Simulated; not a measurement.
# Pr2TiSiO6, PBE: a self-consistent calculation at fixed positions

Program: an electronic-structure code (development build), plane waves with its own PAW datasets. The cell is a known structure type with other elements put in, then strained and with its atoms displaced. It was generated, and needn't be a real material.

## Input

Lengths are in Å, energies in eV and positions fractional. Keys for the starting density, mixing and convergence are left out.

```yaml
crystal:
  lattice:
    - [0.001517, 3.656141, 3.667254]
    - [3.682456, -0.004314, 3.673085]
    - [3.679713, 3.65923, -0.001572]
  atoms:
    - { symbol: Pr, position: [0.239207, 0.261463, 0.251182] }
    - { symbol: Pr, position: [0.750173, 0.753627, 0.750639] }
    - { symbol: Ti, position: [0.993177, 0.000817, 0.002] }
    - { symbol: Si, position: [0.498827, 0.502875, 0.49345] }
    - { symbol: O, position: [0.7493, 0.249385, 0.248553] }
    - { symbol: O, position: [0.25645, 0.746556, 0.251255] }
    - { symbol: O, position: [0.2567, 0.747436, 0.745542] }
    - { symbol: O, position: [0.765913, 0.240636, 0.751323] }
    - { symbol: O, position: [0.248623, 0.24953, 0.745687] }
    - { symbol: O, position: [0.754596, 0.763292, 0.249478] }
kpoints:
  mp_grid: { grid: [4, 4, 4], shift: [0.0, 0.0, 0.0] }
magnetization:
  spin_polarized: false
scf:
  occupations: { method: fermi_dirac }
  lower_state_search: "off"
hamiltonian:
  pseudopotentials: { kind: paw }
  xc: pbe
basis:
  ecutwfc: 420
```

## Result

- Free energy: -20419.2795 eV per cell, -2041.9279 eV per atom (its zero depends on the PAW datasets)
- Energy extrapolated to zero smearing: -20418.8855 eV per cell
- Valence electrons: 78
- k-points at the start of the run: 36
- Spin: not polarised

Electrons near each atom are the smooth valence density's integral over a sphere (radii in Å: Pr 1.40, Ti 1.40, Si 1.40, O 0.95). The spheres may overlap, only waves up to 11 Å⁻¹ are summed, and the values aren't ionic charges.

| Atom | Electrons |
|---|---|
| Pr 1 | 10.63 |
| Pr 2 | 10.63 |
| Ti 3 | 13.90 |
| Si 4 | 5.58 |
| O 5 | 5.88 |
| O 6 | 5.89 |
| O 7 | 5.86 |
| O 8 | 5.89 |
| O 9 | 5.87 |
| O 10 | 5.90 |

Long-wave Fourier components of the smooth valence density, as its integral over the cell times exp(-iG·r), in electrons:

| h k l | d, Å | Re | Im |
|---|---|---|---|
| 0 1 0 | 4.243 | 7.34 | 0.00 |
| 0 0 1 | 4.239 | 6.92 | -0.18 |
| 1 1 1 | 4.236 | 8.00 | 0.12 |
| 1 0 0 | 4.234 | 8.00 | 0.34 |
| 0 1 1 | 3.680 | 5.29 | 0.46 |
| 1 1 0 | 3.671 | 5.32 | 0.63 |
| 1 0 1 | 3.660 | 5.35 | 0.76 |
| 1 2 1 | 2.601 | 8.08 | 0.00 |
| 1 0 -1 | 2.598 | 7.99 | 0.72 |
| 1 -1 0 | 2.595 | 8.00 | 2.47 |
| 1 1 2 | 2.595 | 7.96 | -0.11 |
| 0 1 -1 | 2.594 | 8.00 | -0.39 |
| 2 1 1 | 2.589 | 8.01 | 1.79 |
| 0 2 1 | 2.219 | 6.74 | -0.17 |

This state isn't known to be the ground state.
